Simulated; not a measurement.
# Cs2Al2Si2O8, RPBE: a self-consistent calculation at fixed positions

Program: an electronic-structure code (development build), plane waves with its own PAW datasets. The cell is a known structure type with other elements put in, at an estimated volume. It was generated, and needn't be a real material.

## Input

Lengths are in Å, energies in eV and positions fractional. Keys for the starting density, mixing and convergence are left out.

```yaml
crystal:
  lattice:
    - [2.641511, 4.575228, 0.0]
    - [-2.641511, 4.575228, 0.0]
    - [0.0, 0.0, 8.918749]
  atoms:
    - { symbol: Cs, position: [0.0, 0.0, 0.25] }
    - { symbol: Cs, position: [0.0, 0.0, 0.75] }
    - { symbol: Al, position: [0.33333, 0.33334, 0.0594] }
    - { symbol: Al, position: [0.66667, 0.66666, 0.5594] }
    - { symbol: Si, position: [0.33333, 0.33334, 0.4416] }
    - { symbol: Si, position: [0.66667, 0.66666, 0.9416] }
    - { symbol: O, position: [0.616, 0.395, 0.0] }
    - { symbol: O, position: [0.989, 0.616, 0.0] }
    - { symbol: O, position: [0.395, 0.989, 0.0] }
    - { symbol: O, position: [0.011, 0.605, 0.5] }
    - { symbol: O, position: [0.605, 0.384, 0.5] }
    - { symbol: O, position: [0.384, 0.011, 0.5] }
    - { symbol: O, position: [0.33333, 0.33334, 0.26] }
    - { symbol: O, position: [0.66667, 0.66666, 0.76] }
kpoints:
  mp_grid: { grid: [4, 4, 2], shift: [0.0, 0.0, 0.0] }
magnetization:
  spin_polarized: false
scf:
  occupations: { method: fermi_dirac }
  lower_state_search: "off"
hamiltonian:
  pseudopotentials: { kind: paw }
  xc: rpbe
basis:
  ecutwfc: 420
```

## Result

- Free energy: -18290.6211 eV per cell, -1306.4729 eV per atom (its zero depends on the PAW datasets)
- Energy extrapolated to zero smearing: -18290.6211 eV per cell
- Valence electrons: 80
- k-points at the start of the run: 8
- Spin: not polarised

Electrons near each atom are the smooth valence density's integral over a sphere (radii in Å: Cs 1.40, Al 1.40, Si 1.40, O 0.95). The spheres may overlap, only waves up to 11 Å⁻¹ are summed, and the values aren't ionic charges.

| Atom | Electrons |
|---|---|
| Cs 1 | 6.76 |
| Cs 2 | 6.76 |
| Al 3 | 4.24 |
| Al 4 | 4.24 |
| Si 5 | 6.76 |
| Si 6 | 6.76 |
| O 7 | 5.89 |
| O 8 | 5.89 |
| O 9 | 5.89 |
| O 10 | 5.89 |
| O 11 | 5.89 |
| O 12 | 5.89 |
| O 13 | 5.92 |
| O 14 | 5.92 |

Long-wave Fourier components of the smooth valence density, as the integral over the cell of the density times exp(-iG·r), in electrons:

| h k l | d, Å | Re | Im |
|---|---|---|---|
| 0 1 0 | 4.575 | -3.71 | 0.00 |
| 1 0 0 | 4.575 | -3.71 | 0.00 |
| 1 1 0 | 4.575 | -3.71 | 0.00 |
| 0 0 2 | 4.459 | 15.8 | 2.33 |
| 0 1 1 | 4.071 | -10.9 | 2.98 |
| 0 1 -1 | 4.071 | 10.9 | 2.98 |
| 1 0 1 | 4.071 | -10.9 | 2.98 |
| 1 0 -1 | 4.071 | 10.9 | 2.98 |
| 1 1 1 | 4.071 | 10.9 | -2.98 |
| 1 1 -1 | 4.071 | -10.9 | -2.98 |
| 0 1 2 | 3.193 | -8.35 | -0.94 |
| 0 1 -2 | 3.193 | -8.35 | 0.94 |
| 1 0 2 | 3.193 | -8.35 | -0.94 |
| 1 0 -2 | 3.193 | -8.35 | 0.94 |

This state isn't known to be the ground state.
